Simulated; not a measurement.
# Os2Cr4O8, a composed functional: a self-consistent calculation at fixed positions

Program: an electronic-structure code (development build), plane waves with its own PAW datasets. The cell is a known structure type with other elements put in, at an estimated volume. It was generated, and needn't be a real material.

## Input

Lengths are in Å, energies in eV and positions fractional. Keys for the starting density, mixing and convergence are left out.

```yaml
crystal:
  lattice:
    - [0.0, 4.2594, 4.2594]
    - [4.2594, 0.0, 4.2594]
    - [4.2594, 4.2594, 0.0]
  atoms:
    - { symbol: Os, position: [0.0, 0.0, 0.0] }
    - { symbol: Os, position: [0.25, 0.25, 0.25] }
    - { symbol: Cr, position: [0.625, 0.625, 0.625] }
    - { symbol: Cr, position: [0.125, 0.625, 0.625] }
    - { symbol: Cr, position: [0.625, 0.625, 0.125] }
    - { symbol: Cr, position: [0.625, 0.125, 0.625] }
    - { symbol: O, position: [0.375, 0.375, 0.375] }
    - { symbol: O, position: [0.375, 0.875, 0.875] }
    - { symbol: O, position: [0.375, 0.375, 0.875] }
    - { symbol: O, position: [0.875, 0.375, 0.875] }
    - { symbol: O, position: [0.875, 0.375, 0.375] }
    - { symbol: O, position: [0.875, 0.875, 0.875] }
    - { symbol: O, position: [0.375, 0.875, 0.375] }
    - { symbol: O, position: [0.875, 0.875, 0.375] }
kpoints:
  mp_grid: { grid: [4, 4, 4], shift: [0.0, 0.0, 0.0] }
magnetization:
  spin_polarized: false
scf:
  occupations: { method: fermi_dirac, width: 0.0166 }
  lower_state_search: "off"
hamiltonian:
  pseudopotentials: { kind: paw }
  xc:
    exchange: { pbe: { weight: 1.0, kappa: 1.282, mu: 0.2225 } }
    correlation: lda
basis:
  ecutwfc: 420
```

## Result

- Free energy: -41210.0412 eV per cell, -2943.5744 eV per atom (its zero depends on the PAW datasets)
- Energy extrapolated to zero smearing: -41210.0293 eV per cell
- Valence electrons: 136
- k-points at the start of the run: 8
- Spin: not polarised

Electrons near each atom are the smooth valence density's integral over a sphere (radii in Å: Os 1.40, Cr 1.40, O 0.95). The spheres may overlap, only waves up to 11 Å⁻¹ are summed, and the values aren't ionic charges.

| Atom | Electrons |
|---|---|
| Os 1 | 15.94 |
| Os 2 | 15.94 |
| Cr 3 | 13.47 |
| Cr 4 | 13.47 |
| Cr 5 | 13.47 |
| Cr 6 | 13.47 |
| O 7 | 5.81 |
| O 8 | 5.81 |
| O 9 | 5.81 |
| O 10 | 5.81 |
| O 11 | 5.81 |
| O 12 | 5.81 |
| O 13 | 5.81 |
| O 14 | 5.81 |

Long-wave Fourier components of the smooth valence density, as its integral over the cell times exp(-iG·r), in electrons:

| h k l | d, Å | Re | Im |
|---|---|---|---|
| 0 0 1 | 4.918 | -4.10 | 4.10 |
| 0 1 0 | 4.918 | -4.10 | 4.10 |
| 1 0 0 | 4.918 | -4.10 | 4.10 |
| 1 1 1 | 4.918 | -4.10 | -4.10 |
| 1 2 1 | 3.012 | 18.1 | 0.00 |
| 2 1 1 | 3.012 | 18.1 | 0.00 |
| 0 1 -1 | 3.012 | 18.1 | 0.00 |
| 1 0 -1 | 3.012 | 18.1 | 0.00 |
| 1 1 2 | 3.012 | 18.1 | 0.00 |
| 1 -1 0 | 3.012 | 18.1 | 0.00 |
| 0 1 2 | 2.568 | 19.6 | 19.6 |
| 0 2 1 | 2.568 | 19.6 | 19.6 |
| 1 0 2 | 2.568 | 19.6 | 19.6 |
| 1 1 -1 | 2.568 | 19.6 | -19.6 |

This state isn't known to be the ground state.
